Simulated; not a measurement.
# O3CrCe, PBEsol with spin-orbit coupling: a self-consistent calculation at fixed positions

Program: an electronic-structure code (development build), plane waves with its own PAW datasets. The cell is strained, with displaced atoms. It was generated, and needn't be a real material.

## Input

Lengths are in Å, energies in eV and positions fractional. Keys for the starting density, mixing and convergence are left out.

```yaml
crystal:
  lattice:
    - [3.813334, 0.022518, 0.028977]
    - [0.022518, 3.829845, 0.049257]
    - [0.028977, 0.049257, 3.874567]
  atoms:
    - { symbol: O, position: [0.503594, 0.495689, 0.029614] }
    - { symbol: O, position: [0.996291, 0.487861, 0.489044] }
    - { symbol: O, position: [0.469098, 0.989364, 0.480019] }
    - { symbol: Cr, position: [0.486857, 0.521852, 0.527673] }
    - { symbol: Ce, position: [0.998036, 0.987313, 0.995295] }
kpoints:
  mp_grid: { grid: [5, 5, 5], shift: [0.0, 0.5, 0.5] }
magnetization:
  noncollinear: true
  spin_orbit: true
scf:
  occupations: { method: fermi_dirac, width: 0.0892 }
hamiltonian:
  pseudopotentials: { kind: paw_fr }
  xc: pbesol
basis:
  ecutwfc: 420
```

## Result

- Free energy: -11527.1920 eV per cell, -2305.4384 eV per atom (its zero depends on the PAW datasets)
- Energy extrapolated to zero smearing: -11527.0704 eV per cell
- Valence electrons: 44
- k-points at the start of the run: 63
- Spin: spinor wavefunctions, with every site's spin moment under 0.01 μB

Electrons near each atom are the smooth valence density's integral over a sphere (radii in Å: O 0.95, Cr 1.40, Ce 1.40). The spheres may overlap, only waves up to 11 Å⁻¹ are summed, and the values aren't ionic charges.

| Atom | Electrons |
|---|---|
| O 1 | 5.69 |
| O 2 | 5.70 |
| O 3 | 5.72 |
| Cr 4 | 14.88 |
| Ce 5 | 9.24 |

Long-wave Fourier components of the smooth valence density, as its integral over the cell times exp(-iG·r), in electrons:

| h k l | d, Å | Re | Im |
|---|---|---|---|
| 0 0 1 | 3.873 | -9.16 | 0.14 |
| 0 1 0 | 3.829 | -9.22 | 1.80 |
| 1 0 0 | 3.813 | -9.17 | -1.55 |
| 0 1 1 | 2.758 | 8.15 | -1.81 |
| 1 0 1 | 2.738 | 8.31 | 1.17 |
| 1 1 0 | 2.717 | 8.50 | -1.62 |
| 1 0 -1 | 2.697 | 8.04 | 1.94 |
| 0 1 -1 | 2.689 | 8.34 | -0.10 |
| 1 -1 0 | 2.686 | 8.05 | 1.12 |
| 1 1 1 | 2.255 | 5.30 | 3.29 |
| 1 -1 -1 | 2.215 | 5.77 | -3.01 |
| 1 -1 1 | 2.200 | 4.98 | -0.32 |
| 1 1 -1 | 2.195 | 5.10 | 0.48 |
| 0 0 2 | 1.937 | 15.5 | -2.03 |

A later search on this cell and these settings reached a state 105 meV per atom lower, so the state above isn't the ground state. An open f shell has many self-consistent states, and a run often ends in a higher one.
